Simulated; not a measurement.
# In3Ce3Pd3, r2SCAN: a self-consistent calculation at fixed positions

Program: an electronic-structure code (development build), plane waves with its own PAW datasets. The cell is a known structure type with other elements put in, at an estimated volume. It was generated, and needn't be a real material.

## Input

Lengths are in Å, energies in eV and positions fractional. Keys for the starting density, mixing and convergence are left out.

```yaml
crystal:
  lattice:
    - [3.872371, 6.707143, 0.0]
    - [-3.872371, 6.707143, 0.0]
    - [0.0, 0.0, 4.540669]
  atoms:
    - { symbol: In, position: [0.2288, 0.7712, 0.5] }
    - { symbol: In, position: [0.7712, 0.0, 0.5] }
    - { symbol: In, position: [0.0, 0.2288, 0.5] }
    - { symbol: Ce, position: [0.5792, 0.4208, 0.0] }
    - { symbol: Ce, position: [0.4208, 0.0, 0.0] }
    - { symbol: Ce, position: [0.0, 0.5792, 0.0] }
    - { symbol: Pd, position: [0.33333, 0.33334, 0.5] }
    - { symbol: Pd, position: [0.66667, 0.66666, 0.5] }
    - { symbol: Pd, position: [0.0, 0.0, 0.0] }
kpoints:
  mp_grid: { grid: [3, 3, 4], shift: [0.0, 0.0, 0.0] }
magnetization:
  spin_polarized: false
scf:
  occupations: { method: fermi_dirac }
  lower_state_search: standard
hamiltonian:
  pseudopotentials: { kind: paw }
  xc: r2scan
basis:
  ecutwfc: 500
```

## Result

- Free energy: -57567.6676 eV per cell, -6396.4075 eV per atom (its zero depends on the PAW datasets)
- Energy extrapolated to zero smearing: -57567.2982 eV per cell
- Valence electrons: 129
- k-points at the start of the run: 9
- Spin: not polarised

Electrons near each atom are the smooth valence density's integral over a sphere (radii in Å: In 1.40, Ce 1.40, Pd 1.40). The spheres may overlap, only waves up to 11 Å⁻¹ are summed, and the values aren't ionic charges.

| Atom | Electrons |
|---|---|
| In 1 | 11.47 |
| In 2 | 11.47 |
| In 3 | 11.47 |
| Ce 4 | 9.19 |
| Ce 5 | 9.19 |
| Ce 6 | 9.19 |
| Pd 7 | 17.21 |
| Pd 8 | 17.21 |
| Pd 9 | 17.28 |

Long-wave Fourier components of the smooth valence density, as its integral over the cell times exp(-iG·r), in electrons:

| h k l | d, Å | Re | Im |
|---|---|---|---|
| 1 0 0 | 6.707 | 7.25 | 0.00 |
| 1 1 0 | 6.707 | 7.25 | 0.00 |
| 0 1 0 | 6.707 | 7.25 | 0.00 |
| 0 0 1 | 4.541 | -22.4 | 0.00 |
| 1 -1 0 | 3.872 | 27.1 | 4.27 |
| 2 1 0 | 3.872 | 27.1 | -4.27 |
| 1 2 0 | 3.872 | 27.1 | 4.27 |
| 1 0 1 | 3.760 | 11.2 | 0.00 |
| 1 0 -1 | 3.760 | 11.2 | 0.00 |
| 0 1 1 | 3.760 | 11.2 | 0.00 |
| 0 1 -1 | 3.760 | 11.2 | 0.00 |
| 1 1 1 | 3.760 | 11.2 | 0.00 |
| 1 1 -1 | 3.760 | 11.2 | 0.00 |
| 2 0 0 | 3.354 | 3.40 | 0.00 |

This state isn't known to be the ground state.
